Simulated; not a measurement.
# Rb2Fe4S6, r2SCAN: a self-consistent calculation at fixed positions

Program: an electronic-structure code (development build), plane waves with its own PAW datasets. The cell is strained, with displaced atoms. It was generated, and needn't be a real material.

## Input

Lengths are in Å, energies in eV and positions fractional. Keys for the starting density, mixing and convergence are left out.

```yaml
crystal:
  lattice:
    - [4.360231, 5.807443, -0.279733]
    - [4.269255, -5.732835, 0.018045]
    - [0.15454, 0.144216, -5.226918]
  atoms:
    - { symbol: Rb, position: [0.676811, 0.319229, 0.757178] }
    - { symbol: Rb, position: [0.335664, 0.665984, 0.227153] }
    - { symbol: Fe, position: [0.847345, 0.85509, 0.005677] }
    - { symbol: Fe, position: [0.146409, 0.146683, 0.501372] }
    - { symbol: Fe, position: [0.138683, 0.147791, 0.99105] }
    - { symbol: Fe, position: [0.851151, 0.838796, 0.504269] }
    - { symbol: S, position: [0.111957, 0.880691, 0.748301] }
    - { symbol: S, position: [0.882927, 0.111956, 0.26988] }
    - { symbol: S, position: [0.624365, 0.846329, 0.738878] }
    - { symbol: S, position: [0.374661, 0.162673, 0.264314] }
    - { symbol: S, position: [0.847979, 0.615268, 0.257449] }
    - { symbol: S, position: [0.166968, 0.387184, 0.74902] }
kpoints:
  mp_grid: { grid: [3, 3, 4], shift: [0.0, 0.5, 0.0] }
magnetization:
  spin_polarized: false
scf:
  occupations: { method: fermi_dirac }
  lower_state_search: "off"
hamiltonian:
  pseudopotentials: { kind: paw }
  xc: r2scan
basis:
  ecutwfc: 500
```

## Result

- Free energy: -29940.8784 eV per cell, -2495.0732 eV per atom (its zero depends on the PAW datasets)
- Energy extrapolated to zero smearing: -29940.7580 eV per cell
- Valence electrons: 118
- k-points at the start of the run: 19
- Spin: not polarised

Electrons near each atom are the smooth valence density's integral over a sphere (radii in Å: Rb 1.40, Fe 1.40, S 1.32). The spheres may overlap, only waves up to 11 Å⁻¹ are summed, and the values aren't ionic charges.

| Atom | Electrons |
|---|---|
| Rb 1 | 7.47 |
| Rb 2 | 7.47 |
| Fe 3 | 16.27 |
| Fe 4 | 16.59 |
| Fe 5 | 16.29 |
| Fe 6 | 16.64 |
| S 7 | 5.53 |
| S 8 | 5.54 |
| S 9 | 5.60 |
| S 10 | 5.58 |
| S 11 | 5.55 |
| S 12 | 5.54 |

Long-wave Fourier components of the smooth valence density, as the integral over the cell of the density times exp(-iG·r), in electrons:

| h k l | d, Å | Re | Im |
|---|---|---|---|
| 1 0 0 | 6.949 | 34.7 | 1.05 |
| 0 1 0 | 6.856 | 33.4 | 0.35 |
| 1 -1 0 | 5.763 | 54.4 | 1.10 |
| 0 0 1 | 5.215 | -0.36 | 0.90 |
| 1 0 1 | 4.340 | -3.55 | 0.39 |
| 1 1 0 | 4.309 | -11.5 | 0.32 |
| 0 1 1 | 4.182 | 4.29 | 0.82 |
| 0 1 -1 | 4.119 | -4.37 | -1.00 |
| 1 0 -1 | 4.020 | 2.69 | -0.85 |
| 1 -1 1 | 3.972 | 0.87 | 2.62 |
| 1 -1 -1 | 3.769 | -2.38 | 2.67 |
| 2 -1 0 | 3.528 | 37.4 | -0.98 |
| 1 -2 0 | 3.491 | 35.1 | -0.85 |
| 2 0 0 | 3.474 | -20.4 | 0.04 |

This state isn't known to be the ground state. Spin polarisation was switched off, and a magnetic state may lie much lower.
